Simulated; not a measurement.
# ScMn4N8, r2SCAN: a self-consistent calculation at fixed positions

Program: an electronic-structure code (development build), plane waves with its own PAW datasets. The cell is a known structure type with other elements put in, at an estimated volume. It was generated, and needn't be a real material.

## Input

Lengths are in Å, energies in eV and positions fractional. Keys for the starting density, mixing and convergence are left out.

```yaml
crystal:
  lattice:
    - [0.0, 0.0, 4.61489]
    - [3.998526, -3.998526, 2.307445]
    - [3.998526, 3.998526, -2.307445]
  atoms:
    - { symbol: Sc, position: [0.0, 0.0, 0.0] }
    - { symbol: Mn, position: [0.5, 0.0, 0.5] }
    - { symbol: Mn, position: [0.5, 0.5, 0.0] }
    - { symbol: Mn, position: [0.0, 0.0, 0.5] }
    - { symbol: Mn, position: [0.0, 0.5, 0.0] }
    - { symbol: "N", position: [0.5, 0.781, 0.781] }
    - { symbol: "N", position: [0.281, 0.219, 0.781] }
    - { symbol: "N", position: [0.5, 0.219, 0.219] }
    - { symbol: "N", position: [0.719, 0.781, 0.219] }
    - { symbol: "N", position: [0.0, 0.3378, 0.3378] }
    - { symbol: "N", position: [0.3378, 0.6622, 0.3378] }
    - { symbol: "N", position: [0.0, 0.6622, 0.6622] }
    - { symbol: "N", position: [0.6622, 0.3378, 0.6622] }
kpoints:
  mp_grid: { grid: [5, 3, 3], shift: [0.5, 0.0, 0.0] }
magnetization:
  spin_polarized: false
scf:
  occupations: { method: fermi_dirac }
  lower_state_search: "off"
hamiltonian:
  pseudopotentials: { kind: paw }
  xc: r2scan
basis:
  ecutwfc: 500
```

## Result

- Free energy: -20808.9795 eV per cell, -1600.6907 eV per atom (its zero depends on the PAW datasets)
- Energy extrapolated to zero smearing: -20808.7008 eV per cell
- Valence electrons: 111
- k-points at the start of the run: 16
- Spin: not polarised

Electrons near each atom are the smooth valence density's integral over a sphere (radii in Å: Sc 1.40, Mn 1.40, N 1.02). The spheres may overlap, only waves up to 11 Å⁻¹ are summed, and the values aren't ionic charges.

| Atom | Electrons |
|---|---|
| Sc 1 | 9.22 |
| Mn 2 | 14.51 |
| Mn 3 | 14.51 |
| Mn 4 | 14.51 |
| Mn 5 | 14.51 |
| N 6 | 4.41 |
| N 7 | 4.41 |
| N 8 | 4.41 |
| N 9 | 4.41 |
| N 10 | 4.33 |
| N 11 | 4.33 |
| N 12 | 4.33 |
| N 13 | 4.33 |

Long-wave Fourier components of the smooth valence density, as its integral over the cell times exp(-iG·r), in electrons:

| h k l | d, Å | Re | Im |
|---|---|---|---|
| 0 0 1 | 5.655 | 2.97 | 0.00 |
| 0 1 0 | 5.655 | 2.97 | 0.00 |
| 0 1 1 | 3.998 | -35.0 | 0.00 |
| 0 1 -1 | 3.998 | -35.0 | 0.00 |
| 1 0 0 | 3.997 | 1.92 | 0.00 |
| 1 0 -1 | 3.997 | 1.92 | 0.00 |
| 1 1 0 | 3.997 | 1.92 | 0.00 |
| 1 1 -1 | 3.997 | 1.92 | 0.00 |
| 0 0 2 | 2.827 | 28.8 | 0.00 |
| 0 2 0 | 2.827 | 28.8 | 0.00 |
| 1 0 1 | 2.827 | 4.33 | 0.00 |
| 1 0 -2 | 2.827 | 4.33 | 0.00 |
| 1 1 1 | 2.827 | 4.33 | 0.00 |
| 1 1 -2 | 2.827 | 4.33 | 0.00 |

This state isn't known to be the ground state.
